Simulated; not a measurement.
# Ba3Bi3Na3, r2SCAN with spin-orbit coupling: a self-consistent calculation at fixed positions

Program: an electronic-structure code (development build), plane waves with its own PAW datasets. The cell matches entry 1535327 of the Crystallography Open Database, at 1.024 times its volume per atom.

## Input

Lengths are in Å, energies in eV and positions fractional. Keys for the starting density, mixing and convergence are left out.

```yaml
crystal:
  lattice:
    - [4.330044, 7.499853, 0.0]
    - [-4.330044, 7.499853, 0.0]
    - [0.0, 0.0, 5.131942]
  atoms:
    - { symbol: Ba, position: [0.4195, 0.5805, 0.0] }
    - { symbol: Ba, position: [0.5805, 0.0, 0.0] }
    - { symbol: Ba, position: [0.0, 0.4195, 0.0] }
    - { symbol: Bi, position: [0.0, 0.0, 0.0] }
    - { symbol: Na, position: [0.241, 0.0, 0.5] }
    - { symbol: Na, position: [0.0, 0.759, 0.5] }
    - { symbol: Na, position: [0.759, 0.241, 0.5] }
    - { symbol: Bi, position: [0.6667, 0.6666, 0.5] }
    - { symbol: Bi, position: [0.3333, 0.3334, 0.5] }
kpoints:
  mp_grid: { grid: [3, 3, 4], shift: [0.0, 0.0, 0.5] }
magnetization:
  noncollinear: true
  spin_orbit: true
scf:
  occupations: { method: gaussian, width: 0.179 }
hamiltonian:
  pseudopotentials: { kind: paw_fr }
  xc: r2scan
basis:
  ecutwfc: 500
```

## Result

- Free energy: -59459.5596 eV per cell, -6606.6177 eV per atom (its zero depends on the PAW datasets)
- Energy extrapolated to zero smearing: -59459.5596 eV per cell
- Valence electrons: 102
- k-points at the start of the run: 8
- Spin: spinor wavefunctions, with every site's spin moment under 0.01 μB

Electrons near each atom are the smooth valence density's integral over a sphere (radii in Å: Ba 1.40, Bi 1.40, Na 1.40). The spheres may overlap, only waves up to 11 Å⁻¹ are summed, and the values aren't ionic charges.

| Atom | Electrons |
|---|---|
| Ba 1 | 7.33 |
| Ba 2 | 7.33 |
| Ba 3 | 7.33 |
| Bi 4 | 13.00 |
| Na 5 | 8.25 |
| Na 6 | 8.25 |
| Na 7 | 8.25 |
| Bi 8 | 13.03 |
| Bi 9 | 13.03 |

Long-wave Fourier components of the smooth valence density, as its integral over the cell times exp(-iG·r), in electrons:

| h k l | d, Å | Re | Im |
|---|---|---|---|
| 0 1 0 | 7.500 | 3.23 | 0.00 |
| 1 0 0 | 7.500 | 3.25 | 0.00 |
| 1 1 0 | 7.500 | 3.25 | 0.00 |
| 0 0 1 | 5.132 | -16.1 | 0.00 |
| 1 -1 0 | 4.330 | 19.5 | -3.96 |
| 1 2 0 | 4.330 | 19.5 | -3.96 |
| 2 1 0 | 4.330 | 19.5 | 3.96 |
| 0 1 1 | 4.235 | 9.20 | 0.00 |
| 0 1 -1 | 4.235 | 9.20 | 0.00 |
| 1 0 1 | 4.235 | 9.19 | 0.00 |
| 1 0 -1 | 4.235 | 9.19 | 0.00 |
| 1 1 1 | 4.235 | 9.19 | 0.00 |
| 1 1 -1 | 4.235 | 9.19 | 0.00 |
| 0 2 0 | 3.750 | 2.72 | 0.00 |

This state isn't known to be the ground state.
